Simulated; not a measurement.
# Cu2O4Cs2, a composed functional: a self-consistent calculation at fixed positions

Program: an electronic-structure code (development build), plane waves with its own PAW datasets. The cell is strained, with displaced atoms. It was generated, and needn't be a real material.

## Input

Lengths are in Å, energies in eV and positions fractional. Keys for the starting density, mixing and convergence are left out.

```yaml
crystal:
  lattice:
    - [5.306903, -0.044899, -0.021592]
    - [2.705877, -6.201745, 0.014633]
    - [0.02246, 0.022654, -5.505875]
  atoms:
    - { symbol: Cu, position: [0.024457, 0.011649, 0.738814] }
    - { symbol: Cu, position: [0.03372, 0.979572, 0.255673] }
    - { symbol: O, position: [0.078623, 0.81841, 0.992247] }
    - { symbol: O, position: [0.908128, 0.203399, 0.490908] }
    - { symbol: O, position: [0.892836, 0.227947, 0.015291] }
    - { symbol: O, position: [0.08493, 0.819723, 0.521697] }
    - { symbol: Cs, position: [0.313608, 0.364501, 0.764772] }
    - { symbol: Cs, position: [0.681438, 0.645441, 0.265474] }
kpoints:
  mp_grid: { grid: [3, 2, 2], shift: [0, 0, 0] }
magnetization:
  spin_polarized: false
scf:
  occupations: { method: fermi_dirac }
hamiltonian:
  pseudopotentials: { kind: paw }
  xc: { exchange: pbesol, correlation: pbesol, exx: { coeff: 0.338 } }
basis:
  ecutwfc: 420
```

## Result

The hybrid ran on the mesh above. Its free energy and density were then corrected to a 4×3×3 mesh, by adding the change that a PBEsol run showed between the two meshes.

- Free energy: -26699.1856 eV per cell, -3337.3982 eV per atom (its zero depends on the PAW datasets)
- Valence electrons: 80
- k-points at the start of the run: 8
- Spin: not polarised

Electrons near each atom are the smooth valence density's integral over a sphere (radii in Å: Cu 1.40, O 0.95, Cs 1.40). The spheres may overlap, only waves up to 11 Å⁻¹ are summed, and the values aren't ionic charges.

| Atom | Electrons |
|---|---|
| Cu 1 | 19.96 |
| Cu 2 | 19.76 |
| O 3 | 5.68 |
| O 4 | 5.62 |
| O 5 | 5.53 |
| O 6 | 5.76 |
| Cs 7 | 6.68 |
| Cs 8 | 6.69 |

Long-wave Fourier components of the smooth valence density, as the integral over the cell of the density times exp(-iG·r), in electrons:

| h k l | d, Å | Re | Im |
|---|---|---|---|
| 0 1 0 | 6.178 | 33.6 | 0.41 |
| 0 0 1 | 5.506 | -1.75 | 0.15 |
| 1 1 0 | 4.906 | 45.3 | -6.00 |
| 1 0 0 | 4.846 | 47.0 | -5.11 |
| 0 1 -1 | 4.128 | -11.6 | -0.85 |
| 0 1 1 | 4.093 | 6.50 | -0.75 |
| 1 1 1 | 3.671 | -8.30 | 0.97 |
| 1 0 1 | 3.657 | 5.98 | 0.54 |
| 1 1 -1 | 3.655 | 4.49 | 1.09 |
| 1 0 -1 | 3.618 | -9.32 | -0.34 |
| 1 2 0 | 3.281 | 29.4 | -2.90 |
| 1 -1 0 | 3.227 | 30.7 | -6.60 |
| 0 2 0 | 3.089 | 12.7 | 4.91 |
| 1 2 -1 | 2.820 | -7.06 | 1.14 |

This state isn't known to be the ground state.
